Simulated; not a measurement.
# As4, PBE: a self-consistent calculation at fixed positions

Program: an electronic-structure code (development build), plane waves with its own PAW datasets. The cell is a slab in vacuum. It was generated, and needn't be a real material.

## Input

Lengths are in Å, energies in eV and positions fractional. Keys for the starting density, mixing and convergence are left out.

```yaml
crystal:
  lattice:
    - [3.030498, 0.0, 0.0]
    - [0.974112, 2.819019, 0.0]
    - [0.0, 0.0, 20.320619]
  atoms:
    - { symbol: As, position: [0.664377, 0.172209, 0.061175] }
    - { symbol: As, position: [0.272428, 0.700257, 0.182506] }
    - { symbol: As, position: [0.784278, 0.290598, 0.320576] }
    - { symbol: As, position: [0.244389, 0.765539, 0.445321] }
kpoints:
  mp_grid: { grid: [6, 6, 1], shift: [0.5, 0.5, 0.0] }
magnetization:
  spin_polarized: false
scf:
  occupations: { method: fermi_dirac }
  lower_state_search: "off"
hamiltonian:
  pseudopotentials: { kind: paw }
  xc: pbe
basis:
  ecutwfc: 420
```

## Result

- Free energy: -19421.8524 eV per cell, -4855.4631 eV per atom (its zero depends on the PAW datasets)
- Energy extrapolated to zero smearing: -19421.7977 eV per cell
- Valence electrons: 60
- k-points at the start of the run: 18
- Spin: not polarised

Electrons near each atom are the smooth valence density's integral over a sphere (radii in Å: As 1.40). The spheres may overlap, only waves up to 11 Å⁻¹ are summed, and the values aren't ionic charges.

| Atom | Electrons |
|---|---|
| As 1 | 13.61 |
| As 2 | 13.61 |
| As 3 | 13.59 |
| As 4 | 13.59 |

Long-wave Fourier components of the smooth valence density, as its integral over the cell times exp(-iG·r), in electrons:

| h k l | d, Å | Re | Im |
|---|---|---|---|
| 0 0 1 | 20.321 | -0.48 | -37.5 |
| 0 0 2 | 10.160 | 2.85 | -0.52 |
| 0 0 3 | 6.774 | -1.27 | -16.9 |
| 0 0 4 | 5.080 | -1.28 | -0.08 |
| 0 0 5 | 4.064 | -1.67 | -9.41 |
| 0 0 6 | 3.387 | 6.08 | 0.44 |
| 0 0 7 | 2.903 | -2.86 | -30.1 |
| 1 0 0 | 2.864 | -3.91 | -1.49 |
| 1 0 1 | 2.836 | -6.64 | 9.83 |
| 1 0 -1 | 2.836 | -5.98 | 7.59 |
| 0 1 0 | 2.819 | 0.06 | 0.91 |
| 0 1 1 | 2.792 | 3.05 | -6.15 |
| 0 1 -1 | 2.792 | 3.10 | -11.8 |
| 1 0 2 | 2.757 | -6.09 | 5.00 |

This state isn't known to be the ground state.
